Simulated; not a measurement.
# Ga8Mn4Co4, PBE: a self-consistent calculation at fixed positions

Program: an electronic-structure code (development build), plane waves with its own PAW datasets. The cell is strained, with displaced atoms. It was generated, and needn't be a real material.

## Input

Lengths are in Å, energies in eV and positions fractional. Keys for the starting density, mixing and convergence are left out.

```yaml
crystal:
  lattice:
    - [-2.956977, -0.004194, 2.961338]
    - [2.961291, -5.924552, 2.97404]
    - [2.966999, 5.921871, 2.962972]
  atoms:
    - { symbol: Ga, position: [0.998712, 0.122423, 0.373669] }
    - { symbol: Ga, position: [0.00593, 0.636333, 0.873831] }
    - { symbol: Ga, position: [0.513046, 0.126797, 0.875969] }
    - { symbol: Ga, position: [0.506672, 0.618033, 0.363027] }
    - { symbol: Ga, position: [0.009623, 0.362431, 0.113812] }
    - { symbol: Ga, position: [0.021374, 0.879552, 0.619696] }
    - { symbol: Ga, position: [0.499693, 0.358287, 0.619339] }
    - { symbol: Ga, position: [0.497382, 0.868221, 0.123889] }
    - { symbol: Mn, position: [0.023025, 0.250816, 0.752728] }
    - { symbol: Mn, position: [0.005669, 0.745267, 0.25395] }
    - { symbol: Mn, position: [0.508576, 0.237336, 0.247865] }
    - { symbol: Mn, position: [0.501623, 0.748432, 0.754449] }
    - { symbol: Co, position: [0.979443, 0.999822, 0.00082] }
    - { symbol: Co, position: [0.007067, 0.505398, 0.496449] }
    - { symbol: Co, position: [0.483576, 0.999499, 0.496563] }
    - { symbol: Co, position: [0.504601, 0.509222, 0.004864] }
kpoints:
  mp_grid: { grid: [4, 3, 3], shift: [0.0, 0.0, 0.0] }
magnetization:
  spin_polarized: false
scf:
  occupations: { method: fermi_dirac }
  lower_state_search: "off"
hamiltonian:
  pseudopotentials: { kind: paw }
  xc: pbe
basis:
  ecutwfc: 420
```

## Result

- Free energy: -66364.5015 eV per cell, -4147.7813 eV per atom (its zero depends on the PAW datasets)
- Energy extrapolated to zero smearing: -66364.0896 eV per cell
- Valence electrons: 232
- k-points at the start of the run: 19
- Spin: not polarised

Electrons near each atom are the smooth valence density's integral over a sphere (radii in Å: Ga 1.40, Mn 1.40, Co 1.39). The spheres may overlap, only waves up to 11 Å⁻¹ are summed, and the values aren't ionic charges.

| Atom | Electrons |
|---|---|
| Ga 1 | 12.44 |
| Ga 2 | 12.44 |
| Ga 3 | 12.42 |
| Ga 4 | 12.44 |
| Ga 5 | 12.42 |
| Ga 6 | 12.41 |
| Ga 7 | 12.39 |
| Ga 8 | 12.48 |
| Mn 9 | 14.83 |
| Mn 10 | 14.81 |
| Mn 11 | 14.82 |
| Mn 12 | 14.73 |
| Co 13 | 16.97 |
| Co 14 | 16.88 |
| Co 15 | 16.99 |
| Co 16 | 16.94 |

Long-wave Fourier components of the smooth valence density, as its integral over the cell times exp(-iG·r), in electrons:

| h k l | d, Å | Re | Im |
|---|---|---|---|
| 0 1 0 | 6.849 | 2.32 | 0.45 |
| 0 0 1 | 6.845 | 1.25 | -1.87 |
| 0 1 -1 | 5.923 | -1.49 | 0.40 |
| 0 1 1 | 4.195 | 0.07 | 1.43 |
| 1 0 0 | 4.185 | -0.24 | -2.54 |
| 1 1 0 | 3.575 | 0.47 | 0.81 |
| 0 2 -1 | 3.574 | 0.03 | 1.53 |
| 0 1 -2 | 3.572 | 2.36 | -0.47 |
| 1 0 1 | 3.571 | 1.43 | 5.82 |
| 1 0 -1 | 3.570 | -3.04 | 3.39 |
| 1 -1 0 | 3.567 | -0.41 | 0.23 |
| 0 2 0 | 3.424 | 4.50 | -5.21 |
| 0 0 2 | 3.422 | 9.91 | 1.55 |
| 1 1 -1 | 3.421 | 9.90 | 1.80 |

This state isn't known to be the ground state.
